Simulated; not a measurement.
# Rh4N2, r2SCAN with spin-orbit coupling: a self-consistent calculation at fixed positions

Program: an electronic-structure code (development build), plane waves with its own PAW datasets. The cell is a known structure type with other elements put in, then strained and with its atoms displaced. It was generated, and needn't be a real material.

## Input

Lengths are in Å, energies in eV and positions fractional. Keys for the starting density, mixing and convergence are left out.

```yaml
crystal:
  lattice:
    - [3.088653, -0.035011, 0.022551]
    - [-0.056509, 4.880326, 0.102449]
    - [0.034332, 0.096637, 4.810125]
  atoms:
    - { symbol: Rh, position: [0.036012, 0.334313, 0.254292], spin: 1, spin_axis: [0.00714, 0.02009, 0.99977] }
    - { symbol: Rh, position: [0.514314, 0.181962, 0.779561], spin: 1, spin_axis: [0.00714, 0.02009, 0.99977] }
    - { symbol: Rh, position: [0.999821, 0.677623, 0.756312], spin: 1, spin_axis: [0.00714, 0.02009, 0.99977] }
    - { symbol: Rh, position: [0.494981, 0.826906, 0.222436], spin: 1, spin_axis: [0.00714, 0.02009, 0.99977] }
    - { symbol: "N", position: [0.993411, 0.018802, 0.018089] }
    - { symbol: "N", position: [0.505303, 0.504837, 0.508036] }
kpoints:
  mp_grid: { grid: [6, 4, 4], shift: [0.5, 0.5, 0.5] }
magnetization:
  noncollinear: true
  spin_orbit: true
scf:
  occupations: { method: fermi_dirac }
hamiltonian:
  pseudopotentials: { kind: paw_fr }
  xc: r2scan
basis:
  ecutwfc: 500
```

## Result

- Free energy: -26400.8580 eV per cell, -4400.1430 eV per atom (its zero depends on the PAW datasets)
- Energy extrapolated to zero smearing: -26400.7931 eV per cell
- Valence electrons: 78
- k-points at the start of the run: 96
- Spin: spinor wavefunctions, with every site's spin moment under 0.01 μB

Electrons near each atom are the smooth valence density's integral over a sphere (radii in Å: Rh 1.40, N 1.02). The spheres may overlap, only waves up to 11 Å⁻¹ are summed, and the values aren't ionic charges.

| Atom | Electrons |
|---|---|
| Rh 1 | 16.51 |
| Rh 2 | 16.57 |
| Rh 3 | 16.36 |
| Rh 4 | 16.59 |
| N 5 | 5.09 |
| N 6 | 4.95 |

Long-wave Fourier components of the smooth valence density, as its integral over the cell times exp(-iG·r), in electrons:

| h k l | d, Å | Re | Im |
|---|---|---|---|
| 0 1 0 | 4.876 | -0.98 | -0.21 |
| 0 0 1 | 4.807 | 5.16 | -0.29 |
| 0 1 1 | 3.496 | 8.84 | -0.41 |
| 0 1 -1 | 3.355 | 8.65 | 0.39 |
| 1 0 0 | 3.088 | -0.26 | -1.55 |
| 1 -1 0 | 2.637 | -10.5 | 0.99 |
| 1 0 1 | 2.616 | -0.70 | 0.00 |
| 1 1 0 | 2.582 | -11.9 | 1.58 |
| 1 0 -1 | 2.580 | 5.72 | 0.34 |
| 0 2 0 | 2.438 | -15.0 | 0.53 |
| 0 0 2 | 2.403 | -28.0 | 0.45 |
| 1 -1 -1 | 2.321 | -31.0 | 1.16 |
| 1 1 1 | 2.308 | -29.3 | 3.30 |
| 1 -1 1 | 2.303 | 27.6 | -1.49 |

This state isn't known to be the ground state.
